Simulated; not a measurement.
# RbTmS2, PBE with spin-orbit coupling: a self-consistent calculation at fixed positions

Program: an electronic-structure code (development build), plane waves with its own PAW datasets. The cell is a known structure type with other elements put in, then strained and with its atoms displaced. It was generated, and needn't be a real material.

## Input

Lengths are in Å, energies in eV and positions fractional. Keys for the starting density, mixing and convergence are left out.

```yaml
crystal:
  lattice:
    - [2.100456, 3.5873, -0.036513]
    - [-1.990483, 3.523807, 0.022926]
    - [-0.145493, -2.384732, 7.584117]
  atoms:
    - { symbol: Rb, position: [0.012771, 0.045594, 0.006192] }
    - { symbol: Tm, position: [0.556252, 0.477917, 0.517863], spin: 2, spin_axis: [-0.0183, -0.29991, 0.95379] }
    - { symbol: S, position: [0.264028, 0.20786, 0.6926] }
    - { symbol: S, position: [0.872124, 0.709759, 0.317517] }
kpoints:
  mp_grid: { grid: [5, 5, 3], shift: [0.0, 0.0, 0.5] }
magnetization:
  noncollinear: true
  spin_orbit: true
scf:
  occupations: { method: fermi_dirac }
hamiltonian:
  pseudopotentials: { kind: paw_fr }
  xc: pbe
basis:
  ecutwfc: 420
```

## Result

- Free energy: -18005.3966 eV per cell, -4501.3491 eV per atom (its zero depends on the PAW datasets)
- Energy extrapolated to zero smearing: -18005.3053 eV per cell
- Valence electrons: 44
- k-points at the start of the run: 75
- Spin: spinor wavefunctions
- Total spin moment of the cell: about (1.2, 0.8, 0.4) μB

Electrons near each atom are the smooth valence density's integral over a sphere (radii in Å: Rb 1.40, Tm 1.40, S 1.32). The spheres may overlap, only waves up to 11 Å⁻¹ are summed, and the values aren't ionic charges. The spin moments are the program's own, under a smooth weight round each atom that overlaps its neighbours', so an atom can show some of a neighbour's spin and they needn't add up to the total.

| Atom | Electrons | Spin moment (x, y, z), μB |
|---|---|---|
| Rb 1 | 7.47 | 0.00, 0.00, 0.00 |
| Tm 2 | 20.74 | 1.07, 0.65, 0.32 |
| S 3 | 5.39 | 0.04, 0.03, 0.01 |
| S 4 | 5.33 | 0.05, 0.03, 0.02 |

Long-wave Fourier components of the smooth valence density, as its integral over the cell times exp(-iG·r), in electrons:

| h k l | d, Å | Re | Im |
|---|---|---|---|
| 0 0 1 | 7.577 | -17.5 | 2.18 |
| 0 0 2 | 3.789 | 17.1 | -3.99 |
| 1 0 0 | 3.534 | -8.82 | 4.50 |
| 1 1 -1 | 3.513 | -11.8 | 0.09 |
| 0 1 0 | 3.469 | -11.9 | -3.72 |
| 1 0 -1 | 3.452 | 15.1 | -1.64 |
| 1 1 0 | 3.389 | 14.8 | -4.25 |
| 0 1 -1 | 3.321 | 15.0 | 1.26 |
| 1 1 -2 | 3.018 | 24.7 | -1.57 |
| 0 1 1 | 3.010 | 24.5 | 0.21 |
| 1 0 1 | 3.000 | 21.7 | -9.29 |
| 1 0 -2 | 2.856 | -9.22 | 1.20 |
| 1 1 1 | 2.796 | -7.66 | 2.70 |
| 0 1 -2 | 2.742 | -7.29 | -5.04 |

This state isn't known to be the ground state. An open f shell has many self-consistent states, and a run often ends in a higher one.
